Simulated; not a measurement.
# NbF4ErB2Co3, a composed functional: a self-consistent calculation at fixed positions

Program: an electronic-structure code (development build), plane waves with its own PAW datasets. The cell is a stack of two films. It was generated, and needn't be a real material.

## Input

Lengths are in Å, energies in eV and positions fractional. Keys for the starting density, mixing and convergence are left out.

```yaml
crystal:
  lattice:
    - [4.526622, -0.024799, -0.010571]
    - [2.287547, -4.363919, -0.005247]
    - [-0.016583, -6.3e-05, 7.287202]
  atoms:
    - { symbol: Nb, position: [0.701388, 0.435497, 0.294731] }
    - { symbol: F, position: [0.706826, 0.277725, 0.050902] }
    - { symbol: F, position: [0.120576, 0.480372, 0.324008] }
    - { symbol: F, position: [0.847518, 0.056568, 0.416152] }
    - { symbol: F, position: [0.476181, 0.795558, 0.200606] }
    - { symbol: Er, position: [0.448713, 0.200525, 0.807907] }
    - { symbol: B, position: [0.784427, 0.525661, 0.83091] }
    - { symbol: B, position: [0.114101, 0.883365, 0.825155] }
    - { symbol: Co, position: [0.902496, 0.739219, 0.612819] }
    - { symbol: Co, position: [0.404667, 0.690576, 0.598608] }
    - { symbol: Co, position: [0.957085, 0.181319, 0.601169] }
kpoints:
  mp_grid: { grid: [5, 4, 3], shift: [0.0, 0.5, 0.5] }
magnetization:
  spin_polarized: false
scf:
  occupations: { method: fermi_dirac }
  lower_state_search: "off"
hamiltonian:
  pseudopotentials: { kind: paw }
  xc: { exchange: b88, correlation: pbe }
basis:
  ecutwfc: 420
```

## Result

- Free energy: -35634.4702 eV per cell, -3239.4973 eV per atom (its zero depends on the PAW datasets)
- Energy extrapolated to zero smearing: -35634.1174 eV per cell
- Valence electrons: 120
- k-points at the start of the run: 30
- Spin: not polarised

Electrons near each atom are the smooth valence density's integral over a sphere (radii in Å: Nb 1.40, F 0.96, Er 1.40, B 1.15, Co 1.39). The spheres may overlap, only waves up to 11 Å⁻¹ are summed, and the values aren't ionic charges.

| Atom | Electrons |
|---|---|
| Nb 1 | 12.47 |
| F 2 | 6.78 |
| F 3 | 6.71 |
| F 4 | 6.98 |
| F 5 | 6.84 |
| Er 6 | 20.23 |
| B 7 | 2.50 |
| B 8 | 2.62 |
| Co 9 | 17.27 |
| Co 10 | 17.24 |
| Co 11 | 18.16 |

Long-wave Fourier components of the smooth valence density, as its integral over the cell times exp(-iG·r), in electrons:

| h k l | d, Å | Re | Im |
|---|---|---|---|
| 0 0 1 | 7.287 | -32.1 | 24.2 |
| 0 1 0 | 4.351 | -3.47 | -6.67 |
| 1 1 0 | 4.034 | 14.0 | -0.92 |
| 1 0 0 | 3.998 | -3.09 | 13.0 |
| 0 1 1 | 3.736 | 4.51 | -3.80 |
| 0 1 -1 | 3.736 | -1.82 | -29.2 |
| 0 0 2 | 3.644 | -11.1 | -19.0 |
| 1 1 -1 | 3.535 | 2.54 | 12.5 |
| 1 1 1 | 3.523 | -24.0 | 0.67 |
| 1 0 -1 | 3.511 | -29.9 | -1.90 |
| 1 0 1 | 3.499 | -13.2 | -4.84 |
| 0 1 2 | 2.794 | 28.4 | 4.29 |
| 0 1 -2 | 2.793 | -18.3 | 5.52 |
| 1 1 -2 | 2.709 | 33.3 | 11.1 |

This state isn't known to be the ground state.
